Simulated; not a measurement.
# PrHg, a composed functional: a self-consistent calculation at fixed positions

Program: an electronic-structure code (development build), plane waves with its own PAW datasets. The cell matches entry 1523854 of the Crystallography Open Database, at 1.003 times its volume per atom.

## Input

Lengths are in Å, energies in eV and positions fractional. Keys for the starting density, mixing and convergence are left out.

```yaml
crystal:
  lattice:
    - [3.802456, 0.0, 0.0]
    - [0.0, 3.802456, 0.0]
    - [0.0, 0.0, 3.802456]
  atoms:
    - { symbol: Pr, position: [0.5, 0.5, 0.5] }
    - { symbol: Hg, position: [0.0, 0.0, 0.0] }
kpoints:
  mp_grid: { grid: [5, 5, 5], shift: [0.0, 0.0, 0.0] }
magnetization:
  spin_polarized: false
scf:
  occupations: { method: methfessel_paxton, width: 0.2158 }
  lower_state_search: "off"
hamiltonian:
  pseudopotentials: { kind: paw }
  xc: { exchange: pbe, correlation: none }
basis:
  ecutwfc: 420
```

## Result

- Free energy: -20524.5097 eV per cell, -10262.2548 eV per atom (its zero depends on the PAW datasets)
- Energy extrapolated to zero smearing: -20524.4913 eV per cell
- Valence electrons: 33
- k-points at the start of the run: 10
- Spin: not polarised

Electrons near each atom are the smooth valence density's integral over a sphere (radii in Å: Pr 1.40, Hg 1.40). The spheres may overlap, only waves up to 11 Å⁻¹ are summed, and the values aren't ionic charges.

| Atom | Electrons |
|---|---|
| Pr 1 | 10.42 |
| Hg 2 | 18.71 |

Long-wave Fourier components of the smooth valence density, as its integral over the cell times exp(-iG·r), in electrons:

| h k l | d, Å | Re | Im |
|---|---|---|---|
| 0 0 1 | 3.803 | 7.40 | 0.00 |
| 0 1 0 | 3.803 | 7.40 | 0.00 |
| 1 0 0 | 3.803 | 7.40 | 0.00 |
| 0 1 1 | 2.689 | 16.0 | 0.00 |
| 0 1 -1 | 2.689 | 16.0 | 0.00 |
| 1 0 1 | 2.689 | 16.0 | 0.00 |
| 1 0 -1 | 2.689 | 16.0 | 0.00 |
| 1 1 0 | 2.689 | 16.0 | 0.00 |
| 1 -1 0 | 2.689 | 16.0 | 0.00 |
| 1 1 1 | 2.195 | 5.54 | 0.00 |
| 1 1 -1 | 2.195 | 5.54 | 0.00 |
| 1 -1 1 | 2.195 | 5.54 | 0.00 |
| 1 -1 -1 | 2.195 | 5.54 | 0.00 |
| 0 0 2 | 1.901 | 9.09 | 0.00 |

A later search on this cell and these settings reached a state 3.1 meV per atom lower, so the state above isn't the ground state.
